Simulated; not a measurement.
# BaTiF3, r2SCAN0: a self-consistent calculation at fixed positions

Program: an electronic-structure code (development build), plane waves with its own PAW datasets. The cell is a known structure type with other elements put in, at an estimated volume. It was generated, and needn't be a real material.

## Input

Lengths are in Å, energies in eV and positions fractional. Keys for the starting density, mixing and convergence are left out.

```yaml
crystal:
  lattice:
    - [4.148255, 0.0, 0.0]
    - [0.0118, 4.148235, 0.0]
    - [0.0118, 0.011769, 4.148224]
  atoms:
    - { symbol: Ba, position: [0.0, 0.0, 0.0] }
    - { symbol: Ti, position: [0.4845, 0.4845, 0.4845], spin: 1.0 }
    - { symbol: F, position: [0.5086, 0.5086, 0.0175] }
    - { symbol: F, position: [0.0175, 0.5086, 0.5086] }
    - { symbol: F, position: [0.5086, 0.0175, 0.5086] }
kpoints:
  mp_grid: { grid: [3, 3, 3], shift: [0, 0, 0] }
magnetization:
  spin_polarized: true
scf:
  occupations: { method: fermi_dirac }
hamiltonian:
  pseudopotentials: { kind: paw }
  xc: r2scan0
basis:
  ecutwfc: 500
```

## Result

The hybrid ran on the mesh above. Its free energy and density were then corrected to a 4×4×4 mesh, by adding the change that an r2SCAN run showed between the two meshes.

- Free energy: -10901.3853 eV per cell, -2180.2771 eV per atom (its zero depends on the PAW datasets)
- Valence electrons: 43
- Spin: collinear
- Total spin moment of the cell: about 2.7 μB

Electrons near each atom are the smooth valence density's integral over a sphere (radii in Å: Ba 1.40, Ti 1.40, F 0.96). The spheres may overlap, only waves up to 11 Å⁻¹ are summed, and the values aren't ionic charges. The spin moments are the program's own, from other spheres that don't overlap.

| Atom | Electrons | Spin moment, μB |
|---|---|---|
| Ba 1 | 7.40 | 0.11 |
| Ti 2 | 11.70 | 1.45 |
| F 3 | 6.82 | 0.04 |
| F 4 | 6.82 | 0.06 |
| F 5 | 6.82 | 0.04 |

Long-wave Fourier components of the smooth valence density, as its integral over the cell times exp(-iG·r), in electrons:

| h k l | d, Å | Re | Im |
|---|---|---|---|
| 0 1 0 | 4.148 | -9.90 | -0.90 |
| 1 0 0 | 4.148 | -9.87 | -0.90 |
| 0 0 1 | 4.148 | -9.90 | -0.90 |
| 1 0 1 | 2.937 | 5.13 | 2.63 |
| 1 1 0 | 2.937 | 5.13 | 2.63 |
| 0 1 1 | 2.937 | 5.20 | 2.64 |
| 0 1 -1 | 2.929 | 5.24 | 0.00 |
| 1 -1 0 | 2.929 | 5.19 | 0.00 |
| 1 0 -1 | 2.929 | 5.19 | 0.00 |
| 1 1 1 | 2.402 | 10.1 | -4.92 |
| 1 1 -1 | 2.393 | 10.0 | -1.65 |
| 1 -1 1 | 2.393 | 10.0 | -1.65 |
| 1 -1 -1 | 2.393 | 10.0 | 1.66 |
| 0 2 0 | 2.074 | 18.8 | -0.81 |

This state isn't known to be the ground state. A hybrid can settle in a wrong state on a partly filled d or f shell, so these values are doubtful.
